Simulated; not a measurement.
# AuPbTb, PBE: a self-consistent calculation at fixed positions

Program: an electronic-structure code (development build), plane waves with its own PAW datasets. The cell is strained, with displaced atoms. It was generated, and needn't be a real material.

## Input

Lengths are in Å, energies in eV and positions fractional. Keys for the starting density, mixing and convergence are left out.

```yaml
crystal:
  lattice:
    - [0.07808, 3.296227, 3.271563]
    - [3.328894, -0.072951, 3.422594]
    - [3.231007, 3.349372, 0.024935]
  atoms:
    - { symbol: Au, position: [0.255601, 0.21236, 0.2524] }
    - { symbol: Pb, position: [0.047141, 0.034164, 0.898901] }
    - { symbol: Tb, position: [0.533807, 0.495729, 0.477225] }
kpoints:
  mp_grid: { grid: [5, 5, 5], shift: [0.5, 0.0, 0.5] }
magnetization:
  spin_polarized: true
scf:
  occupations: { method: fermi_dirac }
hamiltonian:
  pseudopotentials: { kind: paw }
  xc: pbe
basis:
  ecutwfc: 420
```

## Result

- Free energy: -35000.2560 eV per cell, -11666.7520 eV per atom (its zero depends on the PAW datasets)
- Energy extrapolated to zero smearing: -35000.1543 eV per cell
- Valence electrons: 52
- k-points at the start of the run: 63
- Spin: collinear
- Total spin moment of the cell: about 5.9 μB

Electrons near each atom are the smooth valence density's integral over a sphere (radii in Å: Au 1.40, Pb 1.40, Tb 1.40). The spheres may overlap, only waves up to 11 Å⁻¹ are summed, and the values aren't ionic charges. The spin moments are the program's own, from other spheres that don't overlap.

| Atom | Electrons | Spin moment, μB |
|---|---|---|
| Au 1 | 18.20 | 0.00 |
| Pb 2 | 12.34 | -0.01 |
| Tb 3 | 16.88 | 5.79 |

Long-wave Fourier components of the smooth valence density, as its integral over the cell times exp(-iG·r), in electrons:

| h k l | d, Å | Re | Im |
|---|---|---|---|
| 0 1 0 | 3.946 | -1.15 | -16.2 |
| 1 1 1 | 3.835 | -6.90 | 15.5 |
| 0 0 1 | 3.791 | -6.08 | -10.3 |
| 1 0 0 | 3.713 | -4.77 | -13.6 |
| 1 0 1 | 3.357 | 7.56 | 2.53 |
| 1 1 0 | 3.329 | 7.00 | -8.89 |
| 0 1 1 | 3.237 | 7.21 | 2.64 |
| 0 1 -1 | 2.410 | 22.1 | -3.04 |
| 1 2 1 | 2.385 | 23.3 | 3.08 |
| 1 -1 0 | 2.336 | 22.8 | -4.97 |
| 1 1 2 | 2.325 | 21.7 | 6.11 |
| 2 1 1 | 2.321 | 22.8 | -1.89 |
| 1 0 -1 | 2.261 | 19.8 | -7.36 |
| 1 2 0 | 2.057 | -7.69 | 4.88 |

This state isn't known to be the ground state. An open f shell has many self-consistent states, and a run often ends in a higher one.
